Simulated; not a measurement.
# Ho6Cd3, PBE: a self-consistent calculation at fixed positions

Program: an electronic-structure code (development build), plane waves with its own PAW datasets. The cell is a known structure type with other elements put in, then strained and with its atoms displaced. It was generated, and needn't be a real material.

## Input

Lengths are in Å, energies in eV and positions fractional. Keys for the starting density, mixing and convergence are left out.

```yaml
crystal:
  lattice:
    - [8.093022, -0.048921, -0.023786]
    - [-4.088878, 7.006804, 0.005476]
    - [-0.012508, -0.003896, 4.254026]
  atoms:
    - { symbol: Ho, position: [0.336649, 0.673773, 0.012477] }
    - { symbol: Ho, position: [0.675284, 0.3282, 0.002007] }
    - { symbol: Cd, position: [0.249929, 0.000255, 0.008168] }
    - { symbol: Cd, position: [0.753929, 0.749357, 0.011243] }
    - { symbol: Cd, position: [0.004937, 0.255291, 0.003678] }
    - { symbol: Ho, position: [0.002562, 0.997876, 0.520399] }
    - { symbol: Ho, position: [0.594139, 0.997378, 0.512539] }
    - { symbol: Ho, position: [0.410474, 0.407697, 0.508452] }
    - { symbol: Ho, position: [0.997765, 0.585415, 0.51797] }
kpoints:
  mp_grid: { grid: [3, 3, 4], shift: [0.5, 0.0, 0.5] }
magnetization:
  spin_polarized: false
scf:
  occupations: { method: fermi_dirac }
  lower_state_search: "off"
hamiltonian:
  pseudopotentials: { kind: paw }
  xc: pbe
basis:
  ecutwfc: 420
```

## Result

- Free energy: -92665.7487 eV per cell, -10296.1943 eV per atom (its zero depends on the PAW datasets)
- Energy extrapolated to zero smearing: -92663.8032 eV per cell
- Valence electrons: 186
- k-points at the start of the run: 18
- Spin: not polarised

Electrons near each atom are the smooth valence density's integral over a sphere (radii in Å: Ho 1.40, Cd 1.40). The spheres may overlap, only waves up to 11 Å⁻¹ are summed, and the values aren't ionic charges.

| Atom | Electrons |
|---|---|
| Ho 1 | 19.08 |
| Ho 2 | 19.09 |
| Cd 3 | 18.87 |
| Cd 4 | 18.86 |
| Cd 5 | 18.86 |
| Ho 6 | 19.11 |
| Ho 7 | 18.99 |
| Ho 8 | 18.96 |
| Ho 9 | 18.99 |

Long-wave Fourier components of the smooth valence density, as its integral over the cell times exp(-iG·r), in electrons:

| h k l | d, Å | Re | Im |
|---|---|---|---|
| 1 -1 0 | 7.039 | 3.80 | 0.14 |
| 0 1 0 | 6.982 | 5.77 | -0.04 |
| 1 0 0 | 6.965 | 6.57 | 0.54 |
| 0 0 1 | 4.254 | 16.0 | 2.29 |
| 1 -2 0 | 4.056 | 12.9 | -1.22 |
| 2 -1 0 | 4.046 | 12.0 | -3.09 |
| 1 1 0 | 4.014 | 10.5 | -1.56 |
| 1 -1 -1 | 3.647 | -7.17 | 0.06 |
| 1 0 -1 | 3.640 | -3.19 | -2.54 |
| 0 1 -1 | 3.636 | -5.29 | -0.73 |
| 1 -1 1 | 3.634 | -5.77 | -0.01 |
| 0 1 1 | 3.630 | -3.02 | 1.02 |
| 1 0 1 | 3.621 | -4.77 | 2.09 |
| 2 -2 0 | 3.519 | 15.0 | -2.32 |

This state isn't known to be the ground state.
